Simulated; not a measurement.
# Ge4In, a composed functional: a self-consistent calculation at fixed positions

Program: an electronic-structure code (development build), plane waves with its own PAW datasets. The system is an isolated atom, molecule or cluster in a periodic box.

## Input

Lengths are in Å, energies in eV and positions fractional. Keys for the starting density, mixing and convergence are left out.

```yaml
crystal:
  lattice:
    - [11.17501, 0.0, 0.0]
    - [0.0, 12.954684, 0.0]
    - [0.0, 0.0, 13.136391]
  atoms:
    - { symbol: Ge, position: [0.505633297, 0.40093079, 0.693399126], spin: 0.2 }
    - { symbol: Ge, position: [0.389070303, 0.684086956, 0.610223333], spin: 0.2 }
    - { symbol: Ge, position: [0.610929697, 0.315913044, 0.389108735], spin: 0.2 }
    - { symbol: In, position: [0.496197461, 0.501525818, 0.500170185], spin: 0.2 }
    - { symbol: Ge, position: [0.491557498, 0.602504099, 0.306600874], spin: 0.2 }
kpoints:
  mp_grid: { grid: [1, 1, 1], shift: [0.0, 0.0, 0.0] }
magnetization:
  spin_polarized: true
scf:
  occupations: { method: fermi_dirac }
hamiltonian:
  pseudopotentials: { kind: paw }
  xc: { exchange: r2scan, correlation: pbe }
basis:
  ecutwfc: 500
```

## Result

- Free energy: -22808.2417 eV per cell, -4561.6483 eV per atom (its zero depends on the PAW datasets)
- Energy extrapolated to zero smearing: -22808.1973 eV per cell
- Valence electrons: 69
- k-points at the start of the run: 1
- Spin: collinear
- Total spin moment of the cell: about -0.7 μB

Electrons near each atom are the smooth valence density's integral over a sphere (radii in Å: Ge 1.40, In 1.40). The spheres may overlap, only waves up to 11 Å⁻¹ are summed, and the values aren't ionic charges. The spin moments are the program's own, from other spheres that don't overlap.

| Atom | Electrons | Spin moment, μB |
|---|---|---|
| Ge 1 | 12.39 | -0.52 |
| Ge 2 | 12.33 | 0.46 |
| Ge 3 | 12.32 | 0.50 |
| In 4 | 11.29 | 0.00 |
| Ge 5 | 12.39 | -0.52 |

Long-wave Fourier components of the smooth valence density, as its integral over the cell times exp(-iG·r), in electrons:

| h k l | d, Å | Re | Im |
|---|---|---|---|
| 0 0 1 | 13.136 | -43.0 | -0.03 |
| 0 1 0 | 12.955 | -45.6 | 0.36 |
| 1 0 0 | 11.175 | -60.0 | -0.54 |
| 0 1 1 | 9.224 | 27.1 | -0.39 |
| 0 1 -1 | 9.224 | 28.6 | -0.08 |
| 1 0 1 | 8.512 | 46.3 | 0.40 |
| 1 0 -1 | 8.512 | 27.0 | 0.38 |
| 1 1 0 | 8.462 | 57.3 | 0.12 |
| 1 -1 0 | 8.462 | 25.3 | 0.81 |
| 1 1 1 | 7.114 | -42.7 | -0.12 |
| 1 1 -1 | 7.114 | -30.6 | -0.14 |
| 1 -1 1 | 7.114 | -13.7 | -0.24 |
| 1 -1 -1 | 7.114 | -12.5 | -0.88 |
| 0 0 2 | 6.568 | -3.31 | -0.01 |

This state isn't known to be the ground state.
